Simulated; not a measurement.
# NiSi, r2SCAN: a self-consistent calculation at fixed positions

Program: an electronic-structure code (development build), plane waves with its own PAW datasets. The cell is a known structure type with other elements put in, at an estimated volume. It was generated, and needn't be a real material.

## Input

Lengths are in Å, energies in eV and positions fractional. Keys for the starting density, mixing and convergence are left out.

```yaml
crystal:
  lattice:
    - [2.810267, 0.0, 0.0]
    - [0.0, 2.810267, 0.0]
    - [0.0, 0.0, 2.810267]
  atoms:
    - { symbol: Ni, position: [0.5, 0.5, 0.5] }
    - { symbol: Si, position: [0.0, 0.0, 0.0] }
kpoints:
  mp_grid: { grid: [6, 6, 6], shift: [0.0, 0.0, 0.0] }
magnetization:
  spin_polarized: false
scf:
  occupations: { method: methfessel_paxton, width: 0.2509 }
  lower_state_search: "off"
hamiltonian:
  pseudopotentials: { kind: paw }
  xc: r2scan
basis:
  ecutwfc: 500
```

## Result

- Free energy: -6484.7611 eV per cell, -3242.3805 eV per atom (its zero depends on the PAW datasets)
- Energy extrapolated to zero smearing: -6484.7600 eV per cell
- Valence electrons: 22
- k-points at the start of the run: 20
- Spin: not polarised

Electrons near each atom are the smooth valence density's integral over a sphere (radii in Å: Ni 1.38, Si 1.40). The spheres may overlap, only waves up to 11 Å⁻¹ are summed, and the values aren't ionic charges.

| Atom | Electrons |
|---|---|
| Ni 1 | 18.20 |
| Si 2 | 3.79 |

Long-wave Fourier components of the smooth valence density, as its integral over the cell times exp(-iG·r), in electrons:

| h k l | d, Å | Re | Im |
|---|---|---|---|
| 0 0 1 | 2.810 | -12.4 | 0.00 |
| 0 1 0 | 2.810 | -12.4 | 0.00 |
| 1 0 0 | 2.810 | -12.4 | 0.00 |
| 0 1 1 | 1.987 | 10.4 | 0.00 |
| 0 1 -1 | 1.987 | 10.4 | 0.00 |
| 1 0 1 | 1.987 | 10.4 | 0.00 |
| 1 0 -1 | 1.987 | 10.4 | 0.00 |
| 1 1 0 | 1.987 | 10.4 | 0.00 |
| 1 -1 0 | 1.987 | 10.4 | 0.00 |
| 1 1 1 | 1.623 | -8.77 | 0.00 |
| 1 1 -1 | 1.623 | -8.77 | 0.00 |
| 1 -1 1 | 1.623 | -8.77 | 0.00 |
| 1 -1 -1 | 1.623 | -8.77 | 0.00 |
| 0 0 2 | 1.405 | 7.03 | 0.00 |

This state isn't known to be the ground state.
